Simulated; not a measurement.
# TlHg, a composed functional: a self-consistent calculation at fixed positions

Program: an electronic-structure code (development build), plane waves with its own PAW datasets. The cell is a known structure type with other elements put in, at an estimated volume. It was generated, and needn't be a real material.

## Input

Lengths are in Å, energies in eV and positions fractional. Keys for the starting density, mixing and convergence are left out.

```yaml
crystal:
  lattice:
    - [3.839828, 0.0, 0.0]
    - [0.0, 3.839828, 0.0]
    - [0.0, 0.0, 3.839828]
  atoms:
    - { symbol: Tl, position: [0.0, 0.0, 0.0] }
    - { symbol: Hg, position: [0.5, 0.5, 0.5] }
kpoints:
  mp_grid: { grid: [3, 3, 3], shift: [0, 0, 0] }
magnetization:
  spin_polarized: false
scf:
  occupations: { method: fermi_dirac }
hamiltonian:
  pseudopotentials: { kind: paw }
  xc: { preset: r2scan0, exx: 0.14 }
basis:
  ecutwfc: 500
```

## Result

The hybrid ran on the mesh above. Its free energy and density were then corrected to a 5×5×5 mesh, by adding the change that an r2SCAN run showed between the two meshes.

- Free energy: -25283.3673 eV per cell, -12641.6837 eV per atom (its zero depends on the PAW datasets)
- Valence electrons: 33
- k-points at the start of the run: 4
- Spin: not polarised

Electrons near each atom are the smooth valence density's integral over a sphere (radii in Å: Tl 1.40, Hg 1.40). The spheres may overlap, only waves up to 11 Å⁻¹ are summed, and the values aren't ionic charges.

| Atom | Electrons |
|---|---|
| Tl 1 | 11.22 |
| Hg 2 | 18.54 |

Long-wave Fourier components of the smooth valence density, as its integral over the cell times exp(-iG·r), in electrons:

| h k l | d, Å | Re | Im |
|---|---|---|---|
| 0 0 1 | 3.840 | -6.22 | 0.00 |
| 0 1 0 | 3.840 | -6.22 | 0.00 |
| 1 0 0 | 3.840 | -6.22 | 0.00 |
| 0 1 1 | 2.715 | 17.6 | 0.00 |
| 0 1 -1 | 2.715 | 17.6 | 0.00 |
| 1 0 1 | 2.715 | 17.6 | 0.00 |
| 1 0 -1 | 2.715 | 17.6 | 0.00 |
| 1 1 0 | 2.715 | 17.6 | 0.00 |
| 1 -1 0 | 2.715 | 17.6 | 0.00 |
| 1 1 1 | 2.217 | -4.43 | 0.00 |
| 1 1 -1 | 2.217 | -4.43 | 0.00 |
| 1 -1 1 | 2.217 | -4.43 | 0.00 |
| 1 -1 -1 | 2.217 | -4.43 | 0.00 |
| 0 0 2 | 1.920 | 10.8 | 0.00 |

This state isn't known to be the ground state.
